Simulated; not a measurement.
# Se8Ta2Lu2, PBE with spin-orbit coupling: a self-consistent calculation at fixed positions

Program: an electronic-structure code (development build), plane waves with its own PAW datasets. The cell is a known structure type with other elements put in, at an estimated volume. It was generated, and needn't be a real material.

## Input

Lengths are in Å, energies in eV and positions fractional. Keys for the starting density, mixing and convergence are left out.

```yaml
crystal:
  lattice:
    - [6.506252, 0.0, 0.0]
    - [0.0, 6.734716, 0.0]
    - [-0.665711, 0.0, 6.249888]
  atoms:
    - { symbol: Se, position: [0.0995, 0.0844, 0.2505] }
    - { symbol: Se, position: [0.4005, 0.0844, 0.7495] }
    - { symbol: Se, position: [0.9005, 0.9156, 0.7495] }
    - { symbol: Se, position: [0.5995, 0.9156, 0.2505] }
    - { symbol: Se, position: [0.5018, 0.433, 0.2704] }
    - { symbol: Se, position: [0.9982, 0.433, 0.7296] }
    - { symbol: Se, position: [0.4982, 0.567, 0.7296] }
    - { symbol: Se, position: [0.0018, 0.567, 0.2704] }
    - { symbol: Ta, position: [0.25, 0.3038, 0.0] }
    - { symbol: Ta, position: [0.75, 0.6962, 0.0] }
    - { symbol: Lu, position: [0.25, 0.7681, 0.5] }
    - { symbol: Lu, position: [0.75, 0.2319, 0.5] }
kpoints:
  mp_grid: { grid: [3, 3, 3], shift: [0.5, 0.0, 0.5] }
magnetization:
  noncollinear: true
  spin_orbit: true
scf:
  occupations: { method: fermi_dirac }
hamiltonian:
  pseudopotentials: { kind: paw_fr }
  xc: pbe
basis:
  ecutwfc: 420
```

## Result

- Free energy: -93170.1851 eV per cell, -7764.1821 eV per atom (its zero depends on the PAW datasets)
- Energy extrapolated to zero smearing: -93170.1555 eV per cell
- Valence electrons: 204
- k-points at the start of the run: 10
- Spin: spinor wavefunctions, with every site's spin moment under 0.01 μB

Electrons near each atom are the smooth valence density's integral over a sphere (radii in Å: Se 1.40, Ta 1.40, Lu 1.40). The spheres may overlap, only waves up to 11 Å⁻¹ are summed, and the values aren't ionic charges.

| Atom | Electrons |
|---|---|
| Se 1 | 15.14 |
| Se 2 | 15.14 |
| Se 3 | 15.14 |
| Se 4 | 15.14 |
| Se 5 | 15.35 |
| Se 6 | 15.35 |
| Se 7 | 15.35 |
| Se 8 | 15.35 |
| Ta 9 | 11.31 |
| Ta 10 | 11.31 |
| Lu 11 | 23.08 |
| Lu 12 | 23.08 |

Long-wave Fourier components of the smooth valence density, as its integral over the cell times exp(-iG·r), in electrons:

| h k l | d, Å | Re | Im |
|---|---|---|---|
| 0 1 0 | 6.735 | -4.98 | 0.00 |
| 0 0 1 | 6.250 | -30.8 | 0.00 |
| 1 1 0 | 4.666 | 7.80 | 0.00 |
| 1 -1 0 | 4.666 | -7.80 | 0.00 |
| 0 1 1 | 4.581 | -4.69 | 0.00 |
| 0 1 -1 | 4.581 | -4.69 | 0.00 |
| 1 1 -1 | 3.884 | -54.1 | 0.00 |
| 1 -1 -1 | 3.884 | 54.1 | 0.00 |
| 1 1 1 | 3.609 | -52.2 | 0.00 |
| 1 -1 1 | 3.609 | 52.2 | 0.00 |
| 0 2 0 | 3.367 | 6.69 | 0.00 |
| 2 0 0 | 3.235 | 10.3 | 0.00 |
| 0 0 2 | 3.125 | -39.6 | 0.00 |
| 2 0 -1 | 3.006 | 58.5 | 0.00 |

This state isn't known to be the ground state.
